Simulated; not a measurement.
# Zn2Si4N8, PBE: a self-consistent calculation at fixed positions

Program: an electronic-structure code (development build), plane waves with its own PAW datasets. The cell is a known structure type with other elements put in, then strained and with its atoms displaced. It was generated, and needn't be a real material.

## Input

Lengths are in Å, energies in eV and positions fractional. Keys for the starting density, mixing and convergence are left out.

```yaml
crystal:
  lattice:
    - [-0.006964, 4.339328, 4.334316]
    - [4.405266, -0.052446, 4.379798]
    - [4.39128, 4.370825, -0.038461]
  atoms:
    - { symbol: Zn, position: [0.150331, 0.108888, 0.12289] }
    - { symbol: Zn, position: [0.864914, 0.889689, 0.879403] }
    - { symbol: Si, position: [0.459867, 0.516515, 0.499279] }
    - { symbol: Si, position: [0.980932, 0.475282, 0.528375] }
    - { symbol: Si, position: [0.481875, 0.499516, 0.003444] }
    - { symbol: Si, position: [0.502694, 0.014921, 0.498702] }
    - { symbol: "N", position: [0.252368, 0.251203, 0.287828] }
    - { symbol: "N", position: [0.29359, 0.743177, 0.753805] }
    - { symbol: "N", position: [0.258536, 0.280002, 0.701527] }
    - { symbol: "N", position: [0.741788, 0.283793, 0.748072] }
    - { symbol: "N", position: [0.686811, 0.278065, 0.271481] }
    - { symbol: "N", position: [0.741895, 0.710253, 0.744913] }
    - { symbol: "N", position: [0.278037, 0.67903, 0.281057] }
    - { symbol: "N", position: [0.752493, 0.715106, 0.309889] }
kpoints:
  mp_grid: { grid: [4, 4, 4], shift: [0.5, 0.5, 0.5] }
magnetization:
  spin_polarized: false
scf:
  occupations: { method: fermi_dirac }
  lower_state_search: "off"
hamiltonian:
  pseudopotentials: { kind: paw }
  xc: pbe
basis:
  ecutwfc: 420
```

## Result

- Free energy: -12250.7529 eV per cell, -875.0538 eV per atom (its zero depends on the PAW datasets)
- Energy extrapolated to zero smearing: -12250.5822 eV per cell
- Valence electrons: 80
- k-points at the start of the run: 32
- Spin: not polarised

Electrons near each atom are the smooth valence density's integral over a sphere (radii in Å: Zn 1.40, Si 1.40, N 1.02). The spheres may overlap, only waves up to 11 Å⁻¹ are summed, and the values aren't ionic charges.

| Atom | Electrons |
|---|---|
| Zn 1 | 11.17 |
| Zn 2 | 11.27 |
| Si 3 | 4.14 |
| Si 4 | 4.20 |
| Si 5 | 3.88 |
| Si 6 | 3.72 |
| N 7 | 4.77 |
| N 8 | 4.75 |
| N 9 | 4.85 |
| N 10 | 4.79 |
| N 11 | 4.73 |
| N 12 | 4.71 |
| N 13 | 4.88 |
| N 14 | 4.68 |

Long-wave Fourier components of the smooth valence density, as its integral over the cell times exp(-iG·r), in electrons:

| h k l | d, Å | Re | Im |
|---|---|---|---|
| 0 1 0 | 5.108 | 4.38 | -0.77 |
| 0 0 1 | 5.087 | 4.56 | 0.59 |
| 1 0 0 | 5.038 | 3.81 | -1.30 |
| 1 1 1 | 5.027 | -3.60 | 0.45 |
| 0 1 1 | 4.402 | 2.54 | 1.08 |
| 1 0 1 | 4.381 | -2.20 | 1.80 |
| 1 1 0 | 4.376 | -0.25 | -0.37 |
| 0 1 -1 | 3.126 | 18.5 | 0.55 |
| 1 -1 0 | 3.112 | 17.9 | -1.18 |
| 1 2 1 | 3.106 | -18.1 | 3.15 |
| 1 0 -1 | 3.101 | 17.8 | -0.77 |
| 1 1 2 | 3.098 | -18.2 | 2.49 |
| 2 1 1 | 3.067 | -18.0 | 3.75 |
| 0 2 1 | 2.661 | -9.40 | -0.34 |

This state isn't known to be the ground state.
